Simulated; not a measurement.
# Fe2Se2, PBEsol +U: a self-consistent calculation at fixed positions

Program: an electronic-structure code (development build), plane waves with its own PAW datasets. The cell is a known structure type with other elements put in, at an estimated volume. It was generated, and needn't be a real material.

## Input

Lengths are in Å, energies in eV and positions fractional. Keys for the starting density, mixing and convergence are left out.

```yaml
crystal:
  lattice:
    - [5.30870056, 2.65435028, 2.65435028]
    - [2.65435028, 5.30870056, 2.65435028]
    - [2.65435028, 2.65435028, 5.30870056]
  symmetry: { detect: false, time_reversal: true }
  atoms:
    - { symbol: Fe, position: [0.0, 0.0, 0.0], spin: 4.0 }
    - { symbol: Fe, position: [0.5, 0.5, 0.5], spin: -4.0 }
    - { symbol: Se, position: [0.25, 0.25, 0.25] }
    - { symbol: Se, position: [0.75, 0.75, 0.75] }
kpoints:
  mp_grid: { grid: [6, 6, 6], shift: [0.0, 0.0, 0.0] }
magnetization:
  spin_polarized: true
scf:
  occupations: { method: gaussian, width: 0.019 }
hamiltonian:
  pseudopotentials: { kind: paw }
  xc: pbesol
  hubbard:
    projectors: all-electron-ortho-atomic
    sites: [{ species: Fe, l: d, u_eff: 6.31 }]
basis:
  ecutwfc: 420
```

## Result

- Free energy: -19742.2596 eV per cell, -4935.5649 eV per atom (its zero depends on the PAW datasets)
- Energy extrapolated to zero smearing: -19742.2596 eV per cell
- Valence electrons: 64
- k-points at the start of the run: 112
- Spin: collinear
- Total spin moment of the cell: about 0.0 μB

Electrons near each atom are the smooth valence density's integral over a sphere (radii in Å: Fe 1.40, Se 1.40). The spheres may overlap, only waves up to 11 Å⁻¹ are summed, and the values aren't ionic charges. The spin moments are the program's own, from other spheres that don't overlap.

| Atom | Electrons | Spin moment, μB |
|---|---|---|
| Fe 1 | 15.05 | 3.58 |
| Fe 2 | 15.05 | -3.58 |
| Se 3 | 15.24 | 0.00 |
| Se 4 | 15.24 | 0.00 |

Long-wave Fourier components of the smooth valence density, as the integral over the cell of the density times exp(-iG·r), in electrons:

| h k l | d, Å | Re | Im |
|---|---|---|---|
| 0 1 0 | 3.201 | -0.08 | 0.00 |
| 1 0 0 | 3.201 | 0.09 | 0.00 |
| 0 1 1 | 3.065 | 0.66 | 0.00 |
| 1 0 1 | 3.065 | 0.66 | 0.00 |
| 2 2 2 | 3.065 | 0.58 | 0.00 |
| 1 1 0 | 3.065 | 0.73 | 0.00 |
| 1 2 1 | 2.654 | 40.9 | 0.00 |
| 1 1 2 | 2.654 | 40.9 | 0.00 |
| 2 1 1 | 2.654 | 40.9 | 0.00 |
| 1 2 2 | 2.436 | 0.09 | 0.00 |
| 2 1 2 | 2.436 | -0.09 | 0.00 |
| 2 3 2 | 2.043 | -0.12 | 0.00 |
| 3 2 2 | 2.043 | 0.12 | 0.00 |
| 2 3 3 | 1.877 | 30.2 | 0.00 |

This state isn't known to be the ground state.
